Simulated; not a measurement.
# Li3Sn3, PBEsol: a self-consistent calculation at fixed positions

Program: an electronic-structure code (development build), plane waves with its own PAW datasets. The cell matches entry 7221163 of the Crystallography Open Database, at 1.037 times its volume per atom.

## Input

Lengths are in Å, energies in eV and positions fractional. Keys for the starting density, mixing and convergence are left out.

```yaml
crystal:
  lattice:
    - [5.23335075, 0.0, 0.0]
    - [0.0, 3.21896623, 0.0]
    - [-1.96168661, 0.0, 7.58528134]
  atoms:
    - { symbol: Li, position: [0.263, 0.5, 0.336] }
    - { symbol: Li, position: [0.737, 0.5, 0.664] }
    - { symbol: Sn, position: [0.234, 0.0, 0.66] }
    - { symbol: Sn, position: [0.766, 0.0, 0.34] }
    - { symbol: Li, position: [0.5, 0.5, 0.0] }
    - { symbol: Sn, position: [0.0, 0.0, 0.0] }
kpoints:
  mp_grid: { grid: [4, 6, 3], shift: [0.0, 0.0, 0.5] }
magnetization:
  spin_polarized: false
scf:
  occupations: { method: fermi_dirac }
  lower_state_search: "off"
hamiltonian:
  pseudopotentials: { kind: paw }
  xc: pbesol
basis:
  ecutwfc: 420
```

## Result

- Free energy: -18460.4797 eV per cell, -3076.7466 eV per atom (its zero depends on the PAW datasets)
- Energy extrapolated to zero smearing: -18460.4447 eV per cell
- Valence electrons: 51
- k-points at the start of the run: 28
- Spin: not polarised

Electrons near each atom are the smooth valence density's integral over a sphere (radii in Å: Li 1.40, Sn 1.40). The spheres may overlap, only waves up to 11 Å⁻¹ are summed, and the values aren't ionic charges.

| Atom | Electrons |
|---|---|
| Li 1 | 2.61 |
| Li 2 | 2.61 |
| Sn 3 | 12.22 |
| Sn 4 | 12.22 |
| Li 5 | 2.57 |
| Sn 6 | 12.21 |

Long-wave Fourier components of the smooth valence density, as its integral over the cell times exp(-iG·r), in electrons:

| h k l | d, Å | Re | Im |
|---|---|---|---|
| 0 0 1 | 7.585 | -0.98 | 0.00 |
| 1 0 0 | 5.067 | 10.8 | 0.00 |
| 1 0 -1 | 4.805 | -6.78 | 0.00 |
| 1 0 1 | 3.797 | 19.5 | 0.00 |
| 0 0 2 | 3.793 | 1.56 | 0.00 |
| 1 0 -2 | 3.483 | 19.6 | 0.00 |
| 0 1 0 | 3.219 | 20.3 | 0.00 |
| 0 1 1 | 2.963 | -0.54 | 0.00 |
| 0 1 -1 | 2.963 | -0.54 | 0.00 |
| 1 0 2 | 2.726 | -5.17 | 0.00 |
| 1 1 0 | 2.717 | 10.9 | 0.00 |
| 1 -1 0 | 2.717 | 10.9 | 0.00 |
| 1 1 -1 | 2.674 | -7.09 | 0.00 |
| 1 -1 -1 | 2.674 | -7.09 | 0.00 |

This state isn't known to be the ground state.
